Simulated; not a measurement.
# Sb4Te2B3Ru, r2SCAN: a self-consistent calculation at fixed positions

Program: an electronic-structure code (development build), plane waves with its own PAW datasets. The cell is a crystal's, with a point defect. It was generated, and needn't be a real material.

## Input

Lengths are in Å, energies in eV and positions fractional. Keys for the starting density, mixing and convergence are left out.

```yaml
crystal:
  lattice:
    - [5.797073, 3.306235, -0.028176]
    - [-1.923198, 3.29037, -0.018762]
    - [1.921104, 1.043782, 9.037764]
  atoms:
    - { symbol: Sb, position: [0.095075, 0.482768, 0.174872] }
    - { symbol: Sb, position: [0.602249, 0.0423, 0.190206] }
    - { symbol: Sb, position: [0.388739, 0.041086, 0.776283] }
    - { symbol: Sb, position: [0.876298, 0.523704, 0.792252] }
    - { symbol: Te, position: [0.295022, 0.393182, 0.629428] }
    - { symbol: Te, position: [0.783523, 0.056204, 0.625992] }
    - { symbol: B, position: [0.222723, 0.015083, 0.354169] }
    - { symbol: B, position: [0.684021, 0.465358, 0.326004] }
    - { symbol: Ru, position: [0.032749, 0.084831, 0.975965] }
    - { symbol: B, position: [0.522627, 0.519881, 0.98365] }
kpoints:
  mp_grid: { grid: [3, 5, 2], shift: [0.5, 0.5, 0.0] }
magnetization:
  spin_polarized: false
scf:
  occupations: { method: fermi_dirac }
  lower_state_search: "off"
hamiltonian:
  pseudopotentials: { kind: paw }
  xc: r2scan
basis:
  ecutwfc: 500
```

## Result

- Free energy: -46328.8971 eV per cell, -4632.8897 eV per atom (its zero depends on the PAW datasets)
- Energy extrapolated to zero smearing: -46328.7829 eV per cell
- Valence electrons: 117
- k-points at the start of the run: 16
- Spin: not polarised

Electrons near each atom are the smooth valence density's integral over a sphere (radii in Å: Sb 1.40, Te 1.40, B 1.15, Ru 1.40). The spheres may overlap, only waves up to 11 Å⁻¹ are summed, and the values aren't ionic charges.

| Atom | Electrons |
|---|---|
| Sb 1 | 13.02 |
| Sb 2 | 13.08 |
| Sb 3 | 13.75 |
| Sb 4 | 13.30 |
| Te 5 | 14.62 |
| Te 6 | 14.31 |
| B 7 | 2.07 |
| B 8 | 2.30 |
| Ru 9 | 15.10 |
| B 10 | 2.12 |

Long-wave Fourier components of the smooth valence density, as its integral over the cell times exp(-iG·r), in electrons:

| h k l | d, Å | Re | Im |
|---|---|---|---|
| 0 0 1 | 9.047 | 11.4 | 21.1 |
| 1 0 0 | 6.493 | 9.59 | -1.28 |
| 1 0 1 | 5.968 | 14.5 | -1.07 |
| 1 0 -1 | 4.778 | 12.2 | -2.63 |
| 0 0 2 | 4.523 | -24.2 | -24.1 |
| 1 0 2 | 4.193 | 11.5 | 0.28 |
| 0 1 0 | 3.811 | 9.49 | -22.1 |
| 0 1 -1 | 3.525 | -1.22 | -1.88 |
| 0 1 1 | 3.499 | 9.83 | 2.83 |
| 1 0 -2 | 3.365 | 11.9 | -6.11 |
| 2 0 1 | 3.308 | -15.0 | -26.9 |
| 1 -1 0 | 3.298 | -8.39 | 10.7 |
| 1 1 0 | 3.275 | -18.8 | 10.1 |
| 2 0 0 | 3.247 | -1.15 | 4.31 |

This state isn't known to be the ground state.
